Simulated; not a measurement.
# SmCd, r2SCAN +U: a self-consistent calculation at fixed positions

Program: an electronic-structure code (development build), plane waves with its own PAW datasets. The cell is a known structure type with other elements put in, then strained and with its atoms displaced. It was generated, and needn't be a real material.

## Input

Lengths are in Å, energies in eV and positions fractional. Keys for the starting density, mixing and convergence are left out.

```yaml
crystal:
  lattice:
    - [3.680786, -0.000731, 0.048512]
    - [-0.000731, 3.778429, 0.019401]
    - [0.048512, 0.019401, 3.784503]
  atoms:
    - { symbol: Sm, position: [0.443031, 0.50943, 0.418326], spin: 5.0 }
    - { symbol: Cd, position: [0.974306, 0.996835, 0.029027] }
kpoints:
  mp_grid: { grid: [5, 5, 5], shift: [0.0, 0.0, 0.5] }
magnetization:
  spin_polarized: true
scf:
  occupations: { method: fermi_dirac }
hamiltonian:
  pseudopotentials: { kind: paw }
  xc: r2scan
  hubbard:
    projectors: all-electron-ortho-atomic
    sites: [{ species: Sm, l: f, u_eff: 3.36 }]
basis:
  ecutwfc: 500
```

## Result

- Free energy: -16526.3164 eV per cell, -8263.1582 eV per atom (its zero depends on the PAW datasets)
- Energy extrapolated to zero smearing: -16526.2897 eV per cell
- Valence electrons: 36
- k-points at the start of the run: 63
- Spin: collinear
- Total spin moment of the cell: about 6.2 μB

Electrons near each atom are the smooth valence density's integral over a sphere (radii in Å: Sm 1.40, Cd 1.40). The spheres may overlap, only waves up to 11 Å⁻¹ are summed, and the values aren't ionic charges. The spin moments are the program's own, from other spheres that don't overlap.

| Atom | Electrons | Spin moment, μB |
|---|---|---|
| Sm 1 | 13.88 | 5.82 |
| Cd 2 | 18.91 | 0.02 |

Eigenvalues of the Hubbard occupation matrices (spin up; spin down):

- Sm 1 4f: 0.00 0.94 0.95 0.98 0.99 0.99 0.99; 0.00 0.00 0.00 0.00 0.00 0.00 0.00

Long-wave Fourier components of the smooth valence density, as its integral over the cell times exp(-iG·r), in electrons:

| h k l | d, Å | Re | Im |
|---|---|---|---|
| 0 0 1 | 3.783 | 5.93 | -8.03 |
| 0 1 0 | 3.778 | 4.83 | 0.94 |
| 1 0 0 | 3.680 | 5.26 | -1.21 |
| 0 1 1 | 2.687 | 19.3 | 1.44 |
| 1 0 1 | 2.673 | 17.4 | 5.71 |
| 0 1 -1 | 2.660 | 18.6 | -1.73 |
| 1 -1 0 | 2.637 | 19.1 | 4.85 |
| 1 1 0 | 2.635 | 19.4 | 4.48 |
| 1 0 -1 | 2.604 | 18.9 | 2.90 |
| 1 1 1 | 2.189 | 5.92 | -4.50 |
| 1 -1 1 | 2.175 | 6.43 | -5.33 |
| 1 -1 -1 | 2.152 | 3.48 | 3.76 |
| 1 1 -1 | 2.137 | 3.45 | 4.79 |
| 0 0 2 | 1.892 | 10.5 | 0.99 |

This state isn't known to be the ground state. An open f shell has many self-consistent states, and a run often ends in a higher one.
